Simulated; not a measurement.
# Zr, a composed functional: a self-consistent calculation at fixed positions

Program: an electronic-structure code (development build), plane waves with its own PAW datasets. The cell matches entry 1534901 of the Crystallography Open Database, at 1.034 times its volume per atom.

## Input

Lengths are in Å, energies in eV and positions fractional. Keys for the starting density, mixing and convergence are left out.

```yaml
crystal:
  lattice:
    - [0.0, 2.2800396, 2.2800396]
    - [2.2800396, 0.0, 2.2800396]
    - [2.2800396, 2.2800396, 0.0]
  atoms:
    - { symbol: Zr, position: [0.0, 0.0, 0.0] }
kpoints:
  mp_grid: { grid: [7, 7, 7], shift: [0.0, 0.0, 0.0] }
magnetization:
  spin_polarized: false
scf:
  occupations: { method: fermi_dirac }
  lower_state_search: "off"
hamiltonian:
  pseudopotentials: { kind: paw }
  xc: { exchange: { rpw86: 0.82, pbe: 0.18 }, correlation: pbesol }
basis:
  ecutwfc: 420
```

## Result

- Free energy: -4223.4626 eV per cell, -4223.4626 eV per atom (its zero depends on the PAW datasets)
- Energy extrapolated to zero smearing: -4223.4313 eV per cell
- Valence electrons: 12
- k-points at the start of the run: 20
- Spin: not polarised

Electrons near each atom are the smooth valence density's integral over a sphere (radii in Å: Zr 1.40). The spheres may overlap, only waves up to 11 Å⁻¹ are summed, and the values aren't ionic charges.

| Atom | Electrons |
|---|---|
| Zr 1 | 10.05 |

Long-wave Fourier components of the smooth valence density, as its integral over the cell times exp(-iG·r), in electrons:

| h k l | d, Å | Re | Im |
|---|---|---|---|
| 0 0 1 | 2.633 | 4.96 | 0.00 |
| 0 1 0 | 2.633 | 4.96 | 0.00 |
| 1 0 0 | 2.633 | 4.96 | 0.00 |
| 1 1 1 | 2.633 | 4.96 | 0.00 |
| 0 1 1 | 2.280 | 4.03 | 0.00 |
| 1 0 1 | 2.280 | 4.03 | 0.00 |
| 1 1 0 | 2.280 | 4.03 | 0.00 |
| 1 2 1 | 1.612 | 1.90 | 0.00 |
| 2 1 1 | 1.612 | 1.90 | 0.00 |
| 0 1 -1 | 1.612 | 1.90 | 0.00 |
| 1 0 -1 | 1.612 | 1.90 | 0.00 |
| 1 1 2 | 1.612 | 1.90 | 0.00 |
| 1 -1 0 | 1.612 | 1.90 | 0.00 |
| 0 1 2 | 1.375 | 0.94 | 0.00 |

This state isn't known to be the ground state.
